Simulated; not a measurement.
# La2O6Mn2, PBE: a self-consistent calculation at fixed positions

Program: an electronic-structure code (development build), plane waves with its own PAW datasets. The cell matches entry 1521791 of the Crystallography Open Database, at 0.997 times its volume per atom.

## Input

Lengths are in Å, energies in eV and positions fractional. Keys for the starting density, mixing and convergence are left out.

```yaml
crystal:
  lattice:
    - [2.762708, 1.595048, 4.449832]
    - [-2.762708, 1.595048, 4.449832]
    - [0.0, -3.190096, 4.449832]
  atoms:
    - { symbol: La, position: [0.25, 0.25, 0.25] }
    - { symbol: La, position: [0.75, 0.75, 0.75] }
    - { symbol: O, position: [0.7052, 0.7948, 0.25] }
    - { symbol: O, position: [0.25, 0.7052, 0.7948] }
    - { symbol: O, position: [0.7948, 0.25, 0.7052] }
    - { symbol: O, position: [0.2948, 0.2052, 0.75] }
    - { symbol: O, position: [0.75, 0.2948, 0.2052] }
    - { symbol: O, position: [0.2052, 0.75, 0.2948] }
    - { symbol: Mn, position: [0.0, 0.0, 0.0] }
    - { symbol: Mn, position: [0.5, 0.5, 0.5] }
kpoints:
  mp_grid: { grid: [4, 4, 4], shift: [0.5, 0.5, 0.5] }
magnetization:
  spin_polarized: false
scf:
  occupations: { method: gaussian, width: 0.0837 }
  lower_state_search: "off"
hamiltonian:
  pseudopotentials: { kind: paw }
  xc: pbe
basis:
  ecutwfc: 420
```

## Result

- Free energy: -23711.5118 eV per cell, -2371.1512 eV per atom (its zero depends on the PAW datasets)
- Energy extrapolated to zero smearing: -23711.4852 eV per cell
- Valence electrons: 88
- k-points at the start of the run: 10
- Spin: not polarised

Electrons near each atom are the smooth valence density's integral over a sphere (radii in Å: La 1.40, O 0.95, Mn 1.40). The spheres may overlap, only waves up to 11 Å⁻¹ are summed, and the values aren't ionic charges.

| Atom | Electrons |
|---|---|
| La 1 | 8.15 |
| La 2 | 8.15 |
| O 3 | 5.69 |
| O 4 | 5.69 |
| O 5 | 5.69 |
| O 6 | 5.69 |
| O 7 | 5.69 |
| O 8 | 5.69 |
| Mn 9 | 15.50 |
| Mn 10 | 15.50 |

Long-wave Fourier components of the smooth valence density, as its integral over the cell times exp(-iG·r), in electrons:

| h k l | d, Å | Re | Im |
|---|---|---|---|
| 1 0 1 | 3.889 | 21.4 | 0.00 |
| 0 1 1 | 3.889 | 21.4 | 0.00 |
| 1 1 0 | 3.889 | 21.4 | 0.00 |
| 1 0 -1 | 2.763 | 17.3 | 0.00 |
| 0 1 -1 | 2.763 | 17.3 | 0.00 |
| 1 -1 0 | 2.763 | 17.3 | 0.00 |
| 2 1 1 | 2.737 | 18.5 | 0.00 |
| 1 1 2 | 2.737 | 18.5 | 0.00 |
| 1 2 1 | 2.737 | 18.5 | 0.00 |
| 2 1 0 | 2.347 | 8.05 | 0.00 |
| 0 1 2 | 2.347 | -8.05 | 0.00 |
| 0 2 1 | 2.347 | 8.05 | 0.00 |
| 1 0 2 | 2.347 | 8.05 | 0.00 |
| 1 2 0 | 2.347 | -8.05 | 0.00 |

This state isn't known to be the ground state.
